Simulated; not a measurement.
# S8Ru2Cl4, a composed functional: a self-consistent calculation at fixed positions

Program: an electronic-structure code (development build), plane waves with its own PAW datasets. The cell is a known structure type with other elements put in, at an estimated volume. It was generated, and needn't be a real material.

## Input

Lengths are in Å, energies in eV and positions fractional. Keys for the starting density, mixing and convergence are left out.

```yaml
crystal:
  lattice:
    - [-5.43004, 0.0, 4.243278]
    - [5.43004, 0.0, 4.243278]
    - [0.0, 6.656798, 4.243278]
  atoms:
    - { symbol: S, position: [0.9917, 0.5503, 0.7518] }
    - { symbol: S, position: [0.3021, 0.7435, 0.2482] }
    - { symbol: S, position: [0.3003, 0.2417, 0.2518] }
    - { symbol: S, position: [0.4935, 0.5521, 0.7482] }
    - { symbol: Ru, position: [0.0, 0.0, 0.0] }
    - { symbol: Ru, position: [0.75, 0.25, 0.5] }
    - { symbol: Cl, position: [0.9299, 0.8355, 0.4446] }
    - { symbol: Cl, position: [0.2801, 0.3745, 0.5554] }
    - { symbol: Cl, position: [0.5855, 0.1799, 0.9446] }
    - { symbol: Cl, position: [0.1245, 0.5301, 0.0554] }
    - { symbol: S, position: [0.7767, 0.1163, 0.2208] }
    - { symbol: S, position: [0.3371, 0.9975, 0.7792] }
    - { symbol: S, position: [0.8663, 0.0267, 0.7208] }
    - { symbol: S, position: [0.7475, 0.5871, 0.2792] }
kpoints:
  mp_grid: { grid: [3, 3, 3], shift: [0.0, 0.0, 0.5] }
magnetization:
  spin_polarized: false
scf:
  occupations: { method: fermi_dirac, width: 0.0896 }
  lower_state_search: "off"
hamiltonian:
  pseudopotentials: { kind: paw }
  xc: { exchange: r2scan, correlation: pbe }
basis:
  ecutwfc: 500
```

## Result

- Free energy: -23343.3406 eV per cell, -1667.3815 eV per atom (its zero depends on the PAW datasets)
- Energy extrapolated to zero smearing: -23343.1305 eV per cell
- Valence electrons: 108
- k-points at the start of the run: 8
- Spin: not polarised

Electrons near each atom are the smooth valence density's integral over a sphere (radii in Å: S 1.32, Ru 1.40, Cl 1.28). The spheres may overlap, only waves up to 11 Å⁻¹ are summed, and the values aren't ionic charges.

| Atom | Electrons |
|---|---|
| S 1 | 4.82 |
| S 2 | 4.82 |
| S 3 | 4.82 |
| S 4 | 4.82 |
| Ru 5 | 14.71 |
| Ru 6 | 14.71 |
| Cl 7 | 6.02 |
| Cl 8 | 6.02 |
| Cl 9 | 6.02 |
| Cl 10 | 6.02 |
| S 11 | 5.07 |
| S 12 | 5.07 |
| S 13 | 5.07 |
| S 14 | 5.07 |

Long-wave Fourier components of the smooth valence density, as its integral over the cell times exp(-iG·r), in electrons:

| h k l | d, Å | Re | Im |
|---|---|---|---|
| 0 1 0 | 5.976 | 9.36 | -15.4 |
| 0 1 1 | 5.976 | 15.4 | 9.36 |
| 1 0 0 | 5.976 | 15.4 | 9.36 |
| 1 0 1 | 5.976 | 9.36 | -15.4 |
| 1 -1 1 | 4.208 | 7.35 | 0.00 |
| 1 -1 -1 | 4.208 | 7.35 | 0.00 |
| 0 1 2 | 3.698 | 6.27 | -8.79 |
| 0 1 -1 | 3.698 | 8.79 | 6.27 |
| 1 0 2 | 3.698 | 8.79 | 6.27 |
| 1 0 -1 | 3.698 | 6.27 | -8.79 |
| 1 1 0 | 3.578 | 19.8 | 13.6 |
| 1 1 2 | 3.578 | 19.8 | 13.6 |
| 0 2 1 | 3.344 | 22.3 | 2.26 |
| 2 0 1 | 3.344 | 22.3 | 2.26 |

This state isn't known to be the ground state.
